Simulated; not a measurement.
# Pt4Ba2Zn8, a composed functional: a self-consistent calculation at fixed positions

Program: an electronic-structure code (development build), plane waves with its own PAW datasets. The cell is a known structure type with other elements put in, then strained and with its atoms displaced. It was generated, and needn't be a real material.

## Input

Lengths are in Å, energies in eV and positions fractional. Keys for the starting density, mixing and convergence are left out.

```yaml
crystal:
  lattice:
    - [7.615681, 0.142045, 0.202324]
    - [0.142045, 7.81466, -0.086992]
    - [0.107843, -0.046369, 4.158145]
  atoms:
    - { symbol: Pt, position: [0.275517, 0.279564, 0.99038] }
    - { symbol: Pt, position: [0.220431, 0.773534, 0.505658] }
    - { symbol: Pt, position: [0.715821, 0.719538, 0.023902] }
    - { symbol: Pt, position: [0.771765, 0.228777, 0.507829] }
    - { symbol: Ba, position: [0.990352, 0.993504, 0.002024] }
    - { symbol: Ba, position: [0.511358, 0.509775, 0.498703] }
    - { symbol: Zn, position: [0.846947, 0.408393, 0.014403] }
    - { symbol: Zn, position: [0.091587, 0.346892, 0.5025] }
    - { symbol: Zn, position: [0.153179, 0.587268, 0.009889] }
    - { symbol: Zn, position: [0.907179, 0.655142, 0.492609] }
    - { symbol: Zn, position: [0.338513, 0.092189, 0.504252] }
    - { symbol: Zn, position: [0.584416, 0.158319, 0.016652] }
    - { symbol: Zn, position: [0.655819, 0.896004, 0.513886] }
    - { symbol: Zn, position: [0.415703, 0.846408, 0.01135] }
kpoints:
  mp_grid: { grid: [3, 3, 4], shift: [0.5, 0.0, 0.0] }
magnetization:
  spin_polarized: false
scf:
  occupations: { method: fermi_dirac }
  lower_state_search: "off"
hamiltonian:
  pseudopotentials: { kind: paw }
  xc: { exchange: r2scan, correlation: pbe }
basis:
  ecutwfc: 500
```

## Result

- Free energy: -88675.0033 eV per cell, -6333.9288 eV per atom (its zero depends on the PAW datasets)
- Energy extrapolated to zero smearing: -88674.9419 eV per cell
- Valence electrons: 188
- k-points at the start of the run: 19
- Spin: not polarised

Electrons near each atom are the smooth valence density's integral over a sphere (radii in Å: Pt 1.40, Ba 1.40, Zn 1.40). The spheres may overlap, only waves up to 11 Å⁻¹ are summed, and the values aren't ionic charges.

| Atom | Electrons |
|---|---|
| Pt 1 | 17.23 |
| Pt 2 | 17.19 |
| Pt 3 | 17.31 |
| Pt 4 | 17.18 |
| Ba 5 | 7.47 |
| Ba 6 | 7.52 |
| Zn 7 | 11.41 |
| Zn 8 | 11.41 |
| Zn 9 | 11.41 |
| Zn 10 | 11.47 |
| Zn 11 | 11.37 |
| Zn 12 | 11.41 |
| Zn 13 | 11.45 |
| Zn 14 | 11.43 |

Long-wave Fourier components of the smooth valence density, as its integral over the cell times exp(-iG·r), in electrons:

| h k l | d, Å | Re | Im |
|---|---|---|---|
| 0 1 0 | 7.809 | -2.49 | 1.11 |
| 1 0 0 | 7.604 | -0.80 | 0.90 |
| 1 1 0 | 5.553 | -25.6 | -1.58 |
| 1 -1 0 | 5.348 | -22.9 | -0.14 |
| 0 0 1 | 4.153 | -0.25 | -2.59 |
| 0 2 0 | 3.905 | -39.9 | 1.03 |
| 2 0 0 | 3.802 | -37.1 | -2.89 |
| 1 0 1 | 3.729 | -7.53 | -0.08 |
| 0 1 -1 | 3.703 | -11.4 | -2.82 |
| 0 1 1 | 3.631 | -6.41 | 0.50 |
| 1 0 -1 | 3.566 | -13.0 | -0.47 |
| 1 2 0 | 3.528 | 8.12 | -0.40 |
| 2 1 0 | 3.470 | 9.56 | 3.06 |
| 1 -2 0 | 3.421 | -3.42 | -2.27 |

This state isn't known to be the ground state.
